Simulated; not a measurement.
# F6Rb2Ho, PBE: a self-consistent calculation at fixed positions

Program: an electronic-structure code (development build), plane waves with its own PAW datasets. The cell is a known structure type with other elements put in, then strained and with its atoms displaced. It was generated, and needn't be a real material.

## Input

Lengths are in Å, energies in eV and positions fractional. Keys for the starting density, mixing and convergence are left out.

```yaml
crystal:
  lattice:
    - [3.345478, 5.798858, -0.119148]
    - [-3.612392, 5.952961, -0.148017]
    - [0.016141, -0.086244, 3.876545]
  atoms:
    - { symbol: F, position: [0.213657, 0.77665, 0.501575] }
    - { symbol: F, position: [0.777951, 0.998413, 0.502274] }
    - { symbol: F, position: [0.003221, 0.216603, 0.495791] }
    - { symbol: Rb, position: [0.326183, 0.340046, 0.505424] }
    - { symbol: Rb, position: [0.667072, 0.657044, 0.493726] }
    - { symbol: F, position: [0.638834, 0.366089, 0.002633] }
    - { symbol: F, position: [0.360051, 0.002626, 0.999715] }
    - { symbol: F, position: [0.995372, 0.64387, 0.997244] }
    - { symbol: Ho, position: [0.997059, 0.999994, 0.987296] }
kpoints:
  mp_grid: { grid: [3, 3, 5], shift: [0.5, 0.5, 0.0] }
magnetization:
  spin_polarized: false
scf:
  occupations: { method: fermi_dirac }
  lower_state_search: "off"
hamiltonian:
  pseudopotentials: { kind: paw }
  xc: pbe
basis:
  ecutwfc: 420
```

## Result

- Free energy: -22710.6435 eV per cell, -2523.4048 eV per atom (its zero depends on the PAW datasets)
- Energy extrapolated to zero smearing: -22710.1762 eV per cell
- Valence electrons: 81
- k-points at the start of the run: 23
- Spin: not polarised

Electrons near each atom are the smooth valence density's integral over a sphere (radii in Å: F 0.96, Rb 1.40, Ho 1.40). The spheres may overlap, only waves up to 11 Å⁻¹ are summed, and the values aren't ionic charges.

| Atom | Electrons |
|---|---|
| F 1 | 6.64 |
| F 2 | 6.64 |
| F 3 | 6.64 |
| Rb 4 | 7.48 |
| Rb 5 | 7.48 |
| F 6 | 6.60 |
| F 7 | 6.60 |
| F 8 | 6.60 |
| Ho 9 | 18.54 |

Long-wave Fourier components of the smooth valence density, as its integral over the cell times exp(-iG·r), in electrons:

| h k l | d, Å | Re | Im |
|---|---|---|---|
| 0 1 0 | 6.102 | 17.6 | 0.21 |
| 1 0 0 | 5.868 | 18.6 | 0.29 |
| 1 1 0 | 5.867 | 18.2 | 0.41 |
| 0 0 1 | 3.873 | 4.36 | 1.21 |
| 1 -1 0 | 3.476 | 13.5 | -5.62 |
| 1 2 0 | 3.476 | 11.4 | -4.50 |
| 2 1 0 | 3.346 | 12.6 | 6.38 |
| 0 1 -1 | 3.314 | 9.78 | -1.15 |
| 1 1 -1 | 3.301 | 9.78 | -1.13 |
| 1 0 -1 | 3.258 | 8.51 | -0.62 |
| 0 1 1 | 3.228 | 9.38 | 1.29 |
| 1 0 1 | 3.208 | 9.02 | 1.71 |
| 1 1 1 | 3.168 | 8.16 | 0.87 |
| 0 2 0 | 3.051 | 8.92 | -0.45 |

This state isn't known to be the ground state.
